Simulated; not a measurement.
# Ge2Fe2Dy, a composed functional: a self-consistent calculation at fixed positions

Program: an electronic-structure code (development build), plane waves with its own PAW datasets. The cell is strained, with displaced atoms. It was generated, and needn't be a real material.

## Input

Lengths are in Å, energies in eV and positions fractional. Keys for the starting density, mixing and convergence are left out.

```yaml
crystal:
  lattice:
    - [0.0492, 3.647764, 0.046106]
    - [3.911633, 0.0492, 0.004949]
    - [1.973883, 1.787607, -5.282177]
  atoms:
    - { symbol: Ge, position: [0.334775, 0.414769, 0.212544] }
    - { symbol: Ge, position: [0.570923, 0.656307, 0.756202] }
    - { symbol: Fe, position: [0.737289, 0.240528, 0.478291] }
    - { symbol: Fe, position: [0.312184, 0.826094, 0.482185] }
    - { symbol: Dy, position: [0.95183, 0.017841, 0.952668] }
kpoints:
  mp_grid: { grid: [5, 5, 4], shift: [0.5, 0.5, 0.0] }
magnetization:
  spin_polarized: false
scf:
  occupations: { method: fermi_dirac }
  lower_state_search: standard
hamiltonian:
  pseudopotentials: { kind: paw }
  xc: { exchange: r2scan, correlation: pbe }
basis:
  ecutwfc: 500
```

## Result

- Free energy: -28186.4695 eV per cell, -5637.2939 eV per atom (its zero depends on the PAW datasets)
- Energy extrapolated to zero smearing: -28186.2782 eV per cell
- Valence electrons: 80
- k-points at the start of the run: 51
- Spin: not polarised

Electrons near each atom are the smooth valence density's integral over a sphere (radii in Å: Ge 1.40, Fe 1.40, Dy 1.40). The spheres may overlap, only waves up to 11 Å⁻¹ are summed, and the values aren't ionic charges.

| Atom | Electrons |
|---|---|
| Ge 1 | 13.57 |
| Ge 2 | 13.88 |
| Fe 3 | 16.18 |
| Fe 4 | 16.35 |
| Dy 5 | 17.98 |

Long-wave Fourier components of the smooth valence density, as its integral over the cell times exp(-iG·r), in electrons:

| h k l | d, Å | Re | Im |
|---|---|---|---|
| 0 0 1 | 5.306 | -8.97 | 1.73 |
| 0 1 0 | 3.672 | 5.67 | 0.48 |
| 0 1 1 | 3.667 | -9.65 | 5.37 |
| 1 0 0 | 3.474 | -7.28 | 0.55 |
| 1 0 1 | 3.423 | 2.62 | 1.43 |
| 1 1 1 | 2.702 | 10.0 | 13.1 |
| 0 0 2 | 2.653 | 12.9 | 8.20 |
| 1 -1 0 | 2.633 | 4.82 | 12.4 |
| 0 1 -1 | 2.626 | 15.2 | -6.05 |
| 0 1 2 | 2.621 | 25.3 | 5.26 |
| 1 0 -1 | 2.570 | 25.4 | 0.81 |
| 1 0 2 | 2.509 | 9.51 | 12.4 |
| 1 1 0 | 2.427 | 27.8 | -4.15 |
| 1 1 2 | 2.389 | 27.5 | 6.23 |

This state isn't known to be the ground state.
